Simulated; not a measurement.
# Ho6MoSb2, a composed functional: a self-consistent calculation at fixed positions

Program: an electronic-structure code (development build), plane waves with its own PAW datasets. The cell is a known structure type with other elements put in, at an estimated volume. It was generated, and needn't be a real material.

## Input

Lengths are in Å, energies in eV and positions fractional. Keys for the starting density, mixing and convergence are left out.

```yaml
crystal:
  lattice:
    - [4.022916, 6.967893, 0.0]
    - [-4.022916, 6.967893, 0.0]
    - [0.0, 0.0, 4.322543]
  atoms:
    - { symbol: Ho, position: [0.2407, 0.7593, 0.0] }
    - { symbol: Ho, position: [0.7593, 0.0, 0.0] }
    - { symbol: Ho, position: [0.0, 0.2407, 0.0] }
    - { symbol: Mo, position: [0.0, 0.0, 0.5] }
    - { symbol: Ho, position: [0.6041, 0.3959, 0.5] }
    - { symbol: Ho, position: [0.3959, 0.0, 0.5] }
    - { symbol: Ho, position: [0.0, 0.6041, 0.5] }
    - { symbol: Sb, position: [0.3333, 0.3334, 0.0] }
    - { symbol: Sb, position: [0.6667, 0.6666, 0.0] }
kpoints:
  mp_grid: { grid: [3, 3, 4], shift: [0.0, 0.0, 0.5] }
magnetization:
  spin_polarized: false
scf:
  occupations: { method: fermi_dirac, width: 0.0197 }
  lower_state_search: "off"
hamiltonian:
  pseudopotentials: { kind: paw }
  xc: { exchange: rpw86, correlation: pbe }
basis:
  ecutwfc: 420
```

## Result

- Free energy: -86368.7830 eV per cell, -9596.5314 eV per atom (its zero depends on the PAW datasets)
- Energy extrapolated to zero smearing: -86368.6750 eV per cell
- Valence electrons: 170
- k-points at the start of the run: 8
- Spin: not polarised

Electrons near each atom are the smooth valence density's integral over a sphere (radii in Å: Ho 1.40, Mo 1.40, Sb 1.40). The spheres may overlap, only waves up to 11 Å⁻¹ are summed, and the values aren't ionic charges.

| Atom | Electrons |
|---|---|
| Ho 1 | 19.09 |
| Ho 2 | 19.10 |
| Ho 3 | 19.09 |
| Mo 4 | 12.71 |
| Ho 5 | 18.95 |
| Ho 6 | 18.94 |
| Ho 7 | 18.95 |
| Sb 8 | 13.32 |
| Sb 9 | 13.32 |

Long-wave Fourier components of the smooth valence density, as its integral over the cell times exp(-iG·r), in electrons:

| h k l | d, Å | Re | Im |
|---|---|---|---|
| 0 1 0 | 6.968 | 9.21 | 0.00 |
| 1 1 0 | 6.968 | 9.22 | 0.00 |
| 1 0 0 | 6.968 | 9.22 | 0.00 |
| 0 0 1 | 4.322 | 12.5 | 0.00 |
| 1 -1 0 | 4.023 | -3.32 | -4.87 |
| 1 2 0 | 4.023 | -3.32 | -4.87 |
| 2 1 0 | 4.023 | -3.32 | 4.87 |
| 0 1 1 | 3.673 | 6.39 | 0.00 |
| 0 1 -1 | 3.673 | 6.39 | 0.00 |
| 1 1 1 | 3.673 | 6.40 | 0.00 |
| 1 1 -1 | 3.673 | 6.40 | 0.00 |
| 1 0 1 | 3.673 | 6.40 | 0.00 |
| 1 0 -1 | 3.673 | 6.40 | 0.00 |
| 0 2 0 | 3.484 | 6.78 | 0.00 |

This state isn't known to be the ground state.
